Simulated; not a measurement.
# O7H2Ta2La, r2SCAN: a self-consistent calculation at fixed positions

Program: an electronic-structure code (development build), plane waves with its own PAW datasets. The cell is a known structure type with other elements put in, then strained and with its atoms displaced. It was generated, and needn't be a real material.

## Input

Lengths are in Å, energies in eV and positions fractional. Keys for the starting density, mixing and convergence are left out.

```yaml
crystal:
  lattice:
    - [-0.007707, 3.900181, -0.02163]
    - [3.934745, -0.007707, 0.006847]
    - [1.946869, 1.998836, -9.637749]
  atoms:
    - { symbol: O, position: [0.311093, 0.269359, 0.429106] }
    - { symbol: O, position: [0.704038, 0.707077, 0.574028] }
    - { symbol: O, position: [0.519085, 0.513302, 0.989815] }
    - { symbol: H, position: [0.730482, 0.251542, 0.510558] }
    - { symbol: H, position: [0.231607, 0.771073, 0.50486] }
    - { symbol: O, position: [0.616744, 0.113691, 0.795395] }
    - { symbol: O, position: [0.146684, 0.588133, 0.78775] }
    - { symbol: O, position: [0.386556, 0.888373, 0.211891] }
    - { symbol: O, position: [0.900233, 0.425957, 0.187437] }
    - { symbol: Ta, position: [0.409377, 0.387651, 0.227842] }
    - { symbol: Ta, position: [0.562865, 0.616285, 0.782547] }
    - { symbol: La, position: [0.042002, 0.02932, 0.001448] }
kpoints:
  mp_grid: { grid: [5, 5, 2], shift: [0.5, 0.0, 0.5] }
magnetization:
  spin_polarized: false
scf:
  occupations: { method: fermi_dirac }
  lower_state_search: "off"
hamiltonian:
  pseudopotentials: { kind: paw }
  xc: r2scan
basis:
  ecutwfc: 500
```

## Result

- Free energy: -30170.2663 eV per cell, -2514.1889 eV per atom (its zero depends on the PAW datasets)
- Energy extrapolated to zero smearing: -30170.2085 eV per cell
- Valence electrons: 81
- k-points at the start of the run: 25
- Spin: not polarised

Electrons near each atom are the smooth valence density's integral over a sphere (radii in Å: O 0.95, H 0.66, Ta 1.40, La 1.40). The spheres may overlap, only waves up to 11 Å⁻¹ are summed, and the values aren't ionic charges.

| Atom | Electrons |
|---|---|
| O 1 | 5.54 |
| O 2 | 5.51 |
| O 3 | 5.79 |
| H 4 | 0.34 |
| H 5 | 0.33 |
| O 6 | 5.83 |
| O 7 | 6.07 |
| O 8 | 5.82 |
| O 9 | 5.86 |
| Ta 10 | 11.88 |
| Ta 11 | 12.75 |
| La 12 | 8.12 |

Long-wave Fourier components of the smooth valence density, as its integral over the cell times exp(-iG·r), in electrons:

| h k l | d, Å | Re | Im |
|---|---|---|---|
| 0 0 1 | 9.630 | 13.7 | 0.56 |
| 0 0 2 | 4.815 | -15.2 | 0.49 |
| 0 1 0 | 3.858 | -14.8 | -0.27 |
| 0 1 1 | 3.853 | -13.9 | -1.12 |
| 1 0 1 | 3.831 | -10.3 | -2.14 |
| 1 0 0 | 3.814 | -17.8 | -2.90 |
| 0 1 -1 | 3.360 | 10.7 | 0.22 |
| 0 1 2 | 3.350 | 13.8 | -0.76 |
| 1 0 2 | 3.349 | 16.2 | -1.78 |
| 1 0 -1 | 3.317 | 10.9 | 1.00 |
| 0 0 3 | 3.210 | -14.8 | 0.34 |
| 1 -1 0 | 2.775 | 9.83 | 0.44 |
| 1 1 1 | 2.764 | 9.38 | -0.17 |
| 0 1 -2 | 2.757 | 2.61 | -1.82 |

This state isn't known to be the ground state.
